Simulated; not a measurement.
# Te4Au2Cl2Cu, a composed functional: a self-consistent calculation at fixed positions

Program: an electronic-structure code (development build), plane waves with its own PAW datasets. The cell is a crystal's, with a point defect. It was generated, and needn't be a real material.

## Input

Lengths are in Å, energies in eV and positions fractional. Keys for the starting density, mixing and convergence are left out.

```yaml
crystal:
  lattice:
    - [4.043231, -0.080456, 0.009115]
    - [2.140368, -6.004491, 0.065507]
    - [-0.019893, 0.090117, -9.133151]
  atoms:
    - { symbol: Te, position: [0.590794, 0.77759, 0.94278] }
    - { symbol: Te, position: [0.385925, 0.225064, 0.450799] }
    - { symbol: Te, position: [0.372547, 0.228351, 0.052564] }
    - { symbol: Te, position: [0.580364, 0.795166, 0.551713] }
    - { symbol: Au, position: [0.076842, 0.830826, 0.748665] }
    - { symbol: Au, position: [0.91537, 0.181073, 0.251729] }
    - { symbol: Cl, position: [0.824472, 0.329121, 0.747263] }
    - { symbol: Cl, position: [0.169615, 0.678206, 0.252983] }
    - { symbol: Cu, position: [0.505397, 0.878002, 0.228888] }
kpoints:
  mp_grid: { grid: [3, 2, 1], shift: [0, 0, 0] }
magnetization:
  spin_polarized: false
scf:
  occupations: { method: fermi_dirac }
hamiltonian:
  pseudopotentials: { kind: paw }
  xc: { preset: r2scan0, exx: 0.37 }
total_charge: 2
basis:
  ecutwfc: 500
```

## Result

The hybrid ran on the mesh above. Its free energy and density were then corrected to a 5×3×2 mesh, by adding the change that an r2SCAN run showed between the two meshes.

- Free energy: -63113.2717 eV per cell, -7012.5857 eV per atom (its zero depends on the PAW datasets)
- Valence electrons: 133
- k-points at the start of the run: 4
- Spin: not polarised

Electrons near each atom are the smooth valence density's integral over a sphere (radii in Å: Te 1.40, Au 1.40, Cl 1.28, Cu 1.40). The spheres may overlap, only waves up to 11 Å⁻¹ are summed, and the values aren't ionic charges.

| Atom | Electrons |
|---|---|
| Te 1 | 13.87 |
| Te 2 | 13.83 |
| Te 3 | 13.82 |
| Te 4 | 13.86 |
| Au 5 | 17.77 |
| Au 6 | 17.88 |
| Cl 7 | 6.08 |
| Cl 8 | 6.24 |
| Cu 9 | 18.67 |

Long-wave Fourier components of the smooth valence density, as its integral over the cell times exp(-iG·r), in electrons:

| h k l | d, Å | Re | Im |
|---|---|---|---|
| 0 0 1 | 9.132 | 1.58 | -17.4 |
| 0 1 0 | 5.960 | 32.3 | 11.2 |
| 0 1 -1 | 5.037 | 22.7 | 12.5 |
| 0 1 1 | 4.946 | -22.4 | -8.87 |
| 0 0 2 | 4.566 | -18.7 | -4.07 |
| 1 1 0 | 3.874 | -16.3 | -13.4 |
| 1 0 0 | 3.781 | -22.2 | -2.67 |
| 0 1 -2 | 3.660 | -14.8 | -7.38 |
| 0 1 2 | 3.590 | -10.8 | -14.2 |
| 1 1 -1 | 3.579 | 7.25 | -14.1 |
| 1 1 1 | 3.553 | -10.8 | 9.83 |
| 1 0 1 | 3.497 | -3.57 | 14.3 |
| 1 0 -1 | 3.490 | 0.94 | -14.3 |
| 0 0 3 | 3.044 | -5.99 | 14.0 |

This state isn't known to be the ground state.
